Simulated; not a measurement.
# Sb3Y, a composed functional: a self-consistent calculation at fixed positions

Program: an electronic-structure code (development build), plane waves with its own PAW datasets. The cell is a known structure type with other elements put in, then strained and with its atoms displaced. It was generated, and needn't be a real material.

## Input

Lengths are in Å, energies in eV and positions fractional. Keys for the starting density, mixing and convergence are left out.

```yaml
crystal:
  lattice:
    - [4.830801, 0.006639, -0.005102]
    - [0.006639, 4.826837, 0.003805]
    - [-0.005102, 0.003805, 4.844957]
  atoms:
    - { symbol: Sb, position: [0.000309, 0.491225, 0.472902] }
    - { symbol: Sb, position: [0.502233, 0.027733, 0.551074] }
    - { symbol: Sb, position: [0.506829, 0.471014, 0.985455] }
    - { symbol: "Y", position: [0.040822, 0.046567, 0.974495] }
kpoints:
  mp_grid: { grid: [2, 2, 2], shift: [0, 0, 0] }
magnetization:
  spin_polarized: false
scf:
  occupations: { method: fermi_dirac }
hamiltonian:
  pseudopotentials: { kind: paw }
  xc: { exchange: pbe, correlation: pbe, exx: { coeff: 0.263 } }
basis:
  ecutwfc: 420
```

## Result

The hybrid ran on the mesh above. Its free energy and density were then corrected to a 4×4×4 mesh, by adding the change that a PBE run showed between the two meshes.

- Free energy: -23316.6563 eV per cell, -5829.1641 eV per atom (its zero depends on the PAW datasets)
- Valence electrons: 56
- k-points at the start of the run: 8
- Spin: not polarised

Electrons near each atom are the smooth valence density's integral over a sphere (radii in Å: Sb 1.40, Y 1.40). The spheres may overlap, only waves up to 11 Å⁻¹ are summed, and the values aren't ionic charges.

| Atom | Electrons |
|---|---|
| Sb 1 | 13.02 |
| Sb 2 | 13.02 |
| Sb 3 | 13.05 |
| Y 4 | 8.77 |

Long-wave Fourier components of the smooth valence density, as its integral over the cell times exp(-iG·r), in electrons:

| h k l | d, Å | Re | Im |
|---|---|---|---|
| 0 0 1 | 4.845 | -3.48 | 4.10 |
| 1 0 0 | 4.831 | -4.31 | -1.36 |
| 0 1 0 | 4.827 | -4.42 | -7.18 |
| 1 0 -1 | 3.425 | -4.78 | 3.50 |
| 0 1 1 | 3.422 | -2.73 | 3.40 |
| 1 1 0 | 3.419 | -4.73 | -0.52 |
| 1 0 1 | 3.417 | -4.39 | -5.90 |
| 0 1 -1 | 3.417 | -4.45 | -6.13 |
| 1 -1 0 | 3.410 | -4.05 | -2.93 |
| 1 1 -1 | 2.794 | 28.3 | -2.61 |
| 1 1 1 | 2.793 | 27.8 | -2.13 |
| 1 -1 -1 | 2.792 | 28.0 | -1.21 |
| 1 -1 1 | 2.785 | 29.2 | -0.54 |
| 0 0 2 | 2.422 | 23.4 | 0.66 |

This state isn't known to be the ground state.
